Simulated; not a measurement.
# Ir9Zr2, PBE: a self-consistent calculation at fixed positions

Program: an electronic-structure code (development build), plane waves with its own PAW datasets. The cell is a crystal's, with a point defect. It was generated, and needn't be a real material.

## Input

Lengths are in Å, energies in eV and positions fractional. Keys for the starting density, mixing and convergence are left out.

```yaml
crystal:
  lattice:
    - [-3.48316, 0.04747, 3.458446]
    - [3.467462, -0.040996, 3.442747]
    - [-0.088466, 6.896443, 0.006474]
  atoms:
    - { symbol: Ir, position: [0.005785, 0.248601, 0.641746] }
    - { symbol: Ir, position: [0.49866, 0.736325, 0.129546] }
    - { symbol: Ir, position: [0.248542, 0.496645, 0.861786] }
    - { symbol: Ir, position: [0.725376, 0.995241, 0.38121] }
    - { symbol: Ir, position: [0.260894, 0.01154, 0.35551] }
    - { symbol: Ir, position: [0.74773, 0.499692, 0.882199] }
    - { symbol: Ir, position: [0.025699, 0.758275, 0.629257] }
    - { symbol: Ir, position: [0.020747, 0.504526, 0.262228] }
    - { symbol: Ir, position: [0.499629, 0.03499, 0.751595] }
    - { symbol: Zr, position: [0.995265, 0.020293, 0.003001] }
    - { symbol: Zr, position: [0.494065, 0.496145, 0.505411] }
kpoints:
  mp_grid: { grid: [4, 4, 3], shift: [0.5, 0.0, 0.0] }
magnetization:
  spin_polarized: false
scf:
  occupations: { method: fermi_dirac }
  lower_state_search: "off"
hamiltonian:
  pseudopotentials: { kind: paw }
  xc: pbe
basis:
  ecutwfc: 420
```

## Result

- Free energy: -115782.1798 eV per cell, -10525.6527 eV per atom (its zero depends on the PAW datasets)
- Energy extrapolated to zero smearing: -115781.9669 eV per cell
- Valence electrons: 177
- k-points at the start of the run: 24
- Spin: not polarised

Electrons near each atom are the smooth valence density's integral over a sphere (radii in Å: Ir 1.40, Zr 1.40). The spheres may overlap, only waves up to 11 Å⁻¹ are summed, and the values aren't ionic charges.

| Atom | Electrons |
|---|---|
| Ir 1 | 16.99 |
| Ir 2 | 16.59 |
| Ir 3 | 16.91 |
| Ir 4 | 16.63 |
| Ir 5 | 16.71 |
| Ir 6 | 16.71 |
| Ir 7 | 16.77 |
| Ir 8 | 15.94 |
| Ir 9 | 16.06 |
| Zr 10 | 10.26 |
| Zr 11 | 10.39 |

Long-wave Fourier components of the smooth valence density, as its integral over the cell times exp(-iG·r), in electrons:

| h k l | d, Å | Re | Im |
|---|---|---|---|
| 0 0 1 | 6.895 | -10.0 | 11.5 |
| 1 0 0 | 4.908 | 10.2 | -4.84 |
| 0 1 0 | 4.886 | -0.80 | 8.70 |
| 1 0 1 | 4.035 | -8.44 | 6.41 |
| 0 1 -1 | 4.018 | -30.9 | 17.6 |
| 1 0 -1 | 3.962 | -8.06 | -2.34 |
| 0 1 1 | 3.955 | -5.93 | -3.54 |
| 1 -1 0 | 3.474 | -9.42 | 11.0 |
| 1 1 0 | 3.451 | -9.02 | -7.47 |
| 0 0 2 | 3.447 | -14.9 | 12.1 |
| 1 -1 1 | 3.135 | 10.9 | 6.53 |
| 1 1 1 | 3.088 | -7.16 | -7.51 |
| 1 1 -1 | 3.083 | 11.5 | -13.7 |
| 1 -1 -1 | 3.071 | -5.34 | 5.89 |

This state isn't known to be the ground state.
